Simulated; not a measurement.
# Ca3SnO, PBE: a self-consistent calculation at fixed positions

Program: an electronic-structure code (development build), plane waves with its own PAW datasets. The cell is a known structure type with other elements put in, then strained and with its atoms displaced. It was generated, and needn't be a real material.

## Input

Lengths are in Å, energies in eV and positions fractional. Keys for the starting density, mixing and convergence are left out.

```yaml
crystal:
  lattice:
    - [4.884837, 0.072528, 0.014752]
    - [0.072528, 4.824431, -0.081701]
    - [0.014752, -0.081701, 4.857144]
  atoms:
    - { symbol: Ca, position: [0.498022, 0.999832, 0.003111] }
    - { symbol: Ca, position: [0.006208, 0.496122, 0.003223] }
    - { symbol: Ca, position: [0.013291, 0.011221, 0.510306] }
    - { symbol: Sn, position: [0.531381, 0.494735, 0.501204] }
    - { symbol: O, position: [0.988392, 0.988301, 0.008003] }
kpoints:
  mp_grid: { grid: [4, 4, 4], shift: [0.5, 0.0, 0.0] }
magnetization:
  spin_polarized: false
scf:
  occupations: { method: fermi_dirac }
  lower_state_search: "off"
hamiltonian:
  pseudopotentials: { kind: paw }
  xc: pbe
basis:
  ecutwfc: 420
```

## Result

- Free energy: -12047.7380 eV per cell, -2409.5476 eV per atom (its zero depends on the PAW datasets)
- Energy extrapolated to zero smearing: -12047.7330 eV per cell
- Valence electrons: 50
- k-points at the start of the run: 32
- Spin: not polarised

Electrons near each atom are the smooth valence density's integral over a sphere (radii in Å: Ca 1.40, Sn 1.40, O 0.95). The spheres may overlap, only waves up to 11 Å⁻¹ are summed, and the values aren't ionic charges.

| Atom | Electrons |
|---|---|
| Ca 1 | 8.50 |
| Ca 2 | 8.51 |
| Ca 3 | 8.51 |
| Sn 4 | 12.33 |
| O 5 | 5.64 |

Long-wave Fourier components of the smooth valence density, as its integral over the cell times exp(-iG·r), in electrons:

| h k l | d, Å | Re | Im |
|---|---|---|---|
| 1 0 0 | 4.883 | 1.99 | 1.60 |
| 0 0 1 | 4.855 | 1.81 | 0.00 |
| 0 1 0 | 4.821 | 1.78 | -0.68 |
| 1 1 0 | 3.483 | 7.67 | -1.73 |
| 0 1 -1 | 3.480 | 7.88 | 0.88 |
| 1 0 1 | 3.455 | 7.73 | -1.15 |
| 1 0 -1 | 3.431 | 7.62 | -1.31 |
| 1 -1 0 | 3.380 | 7.49 | -1.82 |
| 0 1 1 | 3.364 | 7.74 | 1.04 |
| 1 1 -1 | 2.857 | -19.4 | 2.35 |
| 1 -1 1 | 2.812 | -18.9 | 2.48 |
| 1 1 1 | 2.804 | -18.9 | 3.09 |
| 1 -1 -1 | 2.738 | -18.5 | 1.65 |
| 2 0 0 | 2.442 | 23.8 | -2.97 |

This state isn't known to be the ground state.
